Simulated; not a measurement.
# Si2Ag2SrTeGe, PBE: a self-consistent calculation at fixed positions

Program: an electronic-structure code (development build), plane waves with its own PAW datasets. The cell is a stack of two films. It was generated, and needn't be a real material.

## Input

Lengths are in Å, energies in eV and positions fractional. Keys for the starting density, mixing and convergence are left out.

```yaml
crystal:
  lattice:
    - [4.27325, 0.042249, 0.020644]
    - [0.042249, 4.345772, 0.051821]
    - [0.042577, 0.10688, 8.79463]
  atoms:
    - { symbol: Si, position: [0.397757, 0.91155, 0.545621] }
    - { symbol: Si, position: [0.386686, 0.925645, 0.251618] }
    - { symbol: Ag, position: [0.364826, 0.451609, 0.072496] }
    - { symbol: Ag, position: [0.87314, 0.924183, 0.085426] }
    - { symbol: Sr, position: [0.847857, 0.461868, 0.382429] }
    - { symbol: Te, position: [0.655741, 0.042399, 0.770877] }
    - { symbol: Ge, position: [0.252315, 0.506038, 0.804033] }
kpoints:
  mp_grid: { grid: [4, 4, 2], shift: [0.5, 0.0, 0.5] }
magnetization:
  spin_polarized: false
scf:
  occupations: { method: fermi_dirac }
  lower_state_search: "off"
hamiltonian:
  pseudopotentials: { kind: paw }
  xc: pbe
basis:
  ecutwfc: 420
```

## Result

- Free energy: -31270.7519 eV per cell, -4467.2503 eV per atom (its zero depends on the PAW datasets)
- Energy extrapolated to zero smearing: -31270.6924 eV per cell
- Valence electrons: 86
- k-points at the start of the run: 16
- Spin: not polarised

Electrons near each atom are the smooth valence density's integral over a sphere (radii in Å: Si 1.40, Ag 1.40, Sr 1.40, Te 1.40, Ge 1.40). The spheres may overlap, only waves up to 11 Å⁻¹ are summed, and the values aren't ionic charges.

| Atom | Electrons |
|---|---|
| Si 1 | 3.28 |
| Si 2 | 3.28 |
| Ag 3 | 18.15 |
| Ag 4 | 18.08 |
| Sr 5 | 8.07 |
| Te 6 | 14.20 |
| Ge 7 | 12.80 |

Long-wave Fourier components of the smooth valence density, as its integral over the cell times exp(-iG·r), in electrons:

| h k l | d, Å | Re | Im |
|---|---|---|---|
| 0 0 1 | 8.792 | 28.1 | 1.55 |
| 0 0 2 | 4.396 | -3.47 | -10.1 |
| 0 1 0 | 4.344 | -3.33 | 0.35 |
| 1 0 0 | 4.272 | -5.86 | 0.55 |
| 0 1 1 | 3.932 | 2.85 | 4.40 |
| 0 1 -1 | 3.858 | -4.56 | -1.01 |
| 1 0 1 | 3.857 | 2.09 | -14.4 |
| 1 0 -1 | 3.829 | -5.78 | 2.90 |
| 0 1 2 | 3.128 | -0.09 | -6.80 |
| 1 0 2 | 3.078 | 4.98 | -0.68 |
| 1 1 0 | 3.076 | 3.80 | 36.3 |
| 0 1 -2 | 3.054 | -7.97 | 11.6 |
| 1 0 -2 | 3.050 | 4.31 | -1.56 |
| 1 -1 0 | 3.017 | 9.97 | 23.0 |

This state isn't known to be the ground state.
